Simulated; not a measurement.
# Ni2Sb2, PBE +U: a self-consistent calculation at fixed positions

Program: an electronic-structure code (development build), plane waves with its own PAW datasets. The cell is a known structure type with other elements put in, at an estimated volume. It was generated, and needn't be a real material.

## Input

Lengths are in Å, energies in eV and positions fractional. Keys for the starting density, mixing and convergence are left out.

```yaml
crystal:
  lattice:
    - [5.49680617, 2.74840308, 2.74840308]
    - [2.74840308, 5.49680617, 2.74840308]
    - [2.74840308, 2.74840308, 5.49680617]
  atoms:
    - { symbol: Ni, position: [0.0, 0.0, 0.0], spin: 3.0 }
    - { symbol: Ni, position: [0.5, 0.5, 0.5], spin: 3.0 }
    - { symbol: Sb, position: [0.25, 0.25, 0.25] }
    - { symbol: Sb, position: [0.75, 0.75, 0.75] }
kpoints:
  mp_grid: { grid: [5, 5, 5], shift: [0.5, 0.5, 0.5] }
magnetization:
  spin_polarized: true
scf:
  occupations: { method: fermi_dirac, width: 0.0251 }
hamiltonian:
  pseudopotentials: { kind: paw }
  xc: pbe
  hubbard:
    projectors: all-electron-ortho-atomic
    sites: [{ species: Ni, l: d, u_eff: 1.99 }]
basis:
  ecutwfc: 420
```

## Result

- Free energy: -24646.2858 eV per cell, -6161.5715 eV per atom (its zero depends on the PAW datasets)
- Energy extrapolated to zero smearing: -24646.2822 eV per cell
- Valence electrons: 66
- k-points at the start of the run: 19
- Spin: collinear
- Total spin moment of the cell: about 0.2 μB

Electrons near each atom are the smooth valence density's integral over a sphere (radii in Å: Ni 1.38, Sb 1.40). The spheres may overlap, only waves up to 11 Å⁻¹ are summed, and the values aren't ionic charges. The spin moments are the program's own, from other spheres that don't overlap.

| Atom | Electrons | Spin moment, μB |
|---|---|---|
| Ni 1 | 17.48 | 0.07 |
| Ni 2 | 17.48 | 0.07 |
| Sb 3 | 12.99 | 0.00 |
| Sb 4 | 12.99 | 0.00 |

Long-wave Fourier components of the smooth valence density, as its integral over the cell times exp(-iG·r), in electrons:

| h k l | d, Å | Re | Im |
|---|---|---|---|
| 0 1 1 | 3.174 | 9.54 | 0.00 |
| 1 0 1 | 3.174 | 9.54 | 0.00 |
| 1 1 0 | 3.174 | 9.54 | 0.00 |
| 2 2 2 | 3.174 | 9.54 | 0.00 |
| 1 1 2 | 2.748 | 42.4 | 0.00 |
| 1 2 1 | 2.748 | 42.4 | 0.00 |
| 2 1 1 | 2.748 | 42.4 | 0.00 |
| 0 1 -1 | 1.943 | 31.9 | 0.00 |
| 1 0 -1 | 1.943 | 31.9 | 0.00 |
| 1 -1 0 | 1.943 | 31.9 | 0.00 |
| 3 3 2 | 1.943 | 31.9 | 0.00 |
| 2 3 3 | 1.943 | 31.9 | 0.00 |
| 3 2 3 | 1.943 | 31.9 | 0.00 |
| 0 0 2 | 1.657 | 8.48 | 0.00 |

This state isn't known to be the ground state.
